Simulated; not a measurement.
# Ir4B3SiCu4, r2SCAN: a self-consistent calculation at fixed positions

Program: an electronic-structure code (development build), plane waves with its own PAW datasets. The cell is a crystal's, with a point defect. It was generated, and needn't be a real material.

## Input

Lengths are in Å, energies in eV and positions fractional. Keys for the starting density, mixing and convergence are left out.

```yaml
crystal:
  lattice:
    - [-0.093527, 4.316874, 3.164929]
    - [0.013559, -4.400855, 3.277992]
    - [5.003608, -0.019129, -3.282907]
  atoms:
    - { symbol: Ir, position: [0.659542, 0.605196, 0.267675] }
    - { symbol: Ir, position: [0.381237, 0.374284, 0.717689] }
    - { symbol: Ir, position: [0.14298, 0.6284, 0.249944] }
    - { symbol: Ir, position: [0.375558, 0.907103, 0.781989] }
    - { symbol: B, position: [0.67695, 0.310123, 0.98685] }
    - { symbol: B, position: [0.299767, 0.731074, 0.015552] }
    - { symbol: B, position: [0.509907, 0.625918, 0.556642] }
    - { symbol: Si, position: [0.064936, 0.972388, 0.462776] }
    - { symbol: Cu, position: [0.894546, 0.562606, 0.748675] }
    - { symbol: Cu, position: [0.807632, 0.160522, 0.279449] }
    - { symbol: Cu, position: [0.887326, 0.050862, 0.752068] }
    - { symbol: Cu, position: [0.341556, 0.131267, 0.27286] }
kpoints:
  mp_grid: { grid: [4, 4, 4], shift: [0.0, 0.5, 0.5] }
magnetization:
  spin_polarized: false
scf:
  occupations: { method: fermi_dirac }
  lower_state_search: "off"
hamiltonian:
  pseudopotentials: { kind: paw }
  xc: r2scan
basis:
  ecutwfc: 500
```

## Result

- Free energy: -75427.2872 eV per cell, -6285.6073 eV per atom (its zero depends on the PAW datasets)
- Energy extrapolated to zero smearing: -75427.2438 eV per cell
- Valence electrons: 157
- k-points at the start of the run: 32
- Spin: not polarised

Electrons near each atom are the smooth valence density's integral over a sphere (radii in Å: Ir 1.40, B 1.15, Si 1.40, Cu 1.40). The spheres may overlap, only waves up to 11 Å⁻¹ are summed, and the values aren't ionic charges.

| Atom | Electrons |
|---|---|
| Ir 1 | 16.72 |
| Ir 2 | 16.82 |
| Ir 3 | 16.70 |
| Ir 4 | 16.73 |
| B 5 | 3.69 |
| B 6 | 3.38 |
| B 7 | 3.37 |
| Si 8 | 6.32 |
| Cu 9 | 19.01 |
| Cu 10 | 18.92 |
| Cu 11 | 18.76 |
| Cu 12 | 19.01 |

Long-wave Fourier components of the smooth valence density, as its integral over the cell times exp(-iG·r), in electrons:

| h k l | d, Å | Re | Im |
|---|---|---|---|
| 0 0 1 | 4.961 | -7.21 | 0.12 |
| 0 1 -1 | 4.648 | 7.82 | 4.31 |
| 0 1 0 | 4.627 | 2.50 | -7.50 |
| 1 0 -1 | 4.612 | 0.91 | -9.20 |
| 1 0 0 | 4.483 | 3.14 | 4.34 |
| 1 -1 0 | 4.357 | -5.74 | -9.99 |
| 1 -1 -1 | 3.315 | -6.17 | -7.19 |
| 1 -1 1 | 3.234 | -11.7 | 6.16 |
| 1 1 -1 | 3.220 | 1.31 | 0.75 |
| 1 0 -2 | 2.822 | -5.38 | -7.63 |
| 0 1 -2 | 2.805 | -6.99 | -0.98 |
| 0 1 1 | 2.791 | -8.62 | 2.29 |
| 1 0 1 | 2.734 | -3.63 | 8.70 |
| 1 1 -2 | 2.733 | -2.36 | -3.54 |

This state isn't known to be the ground state.
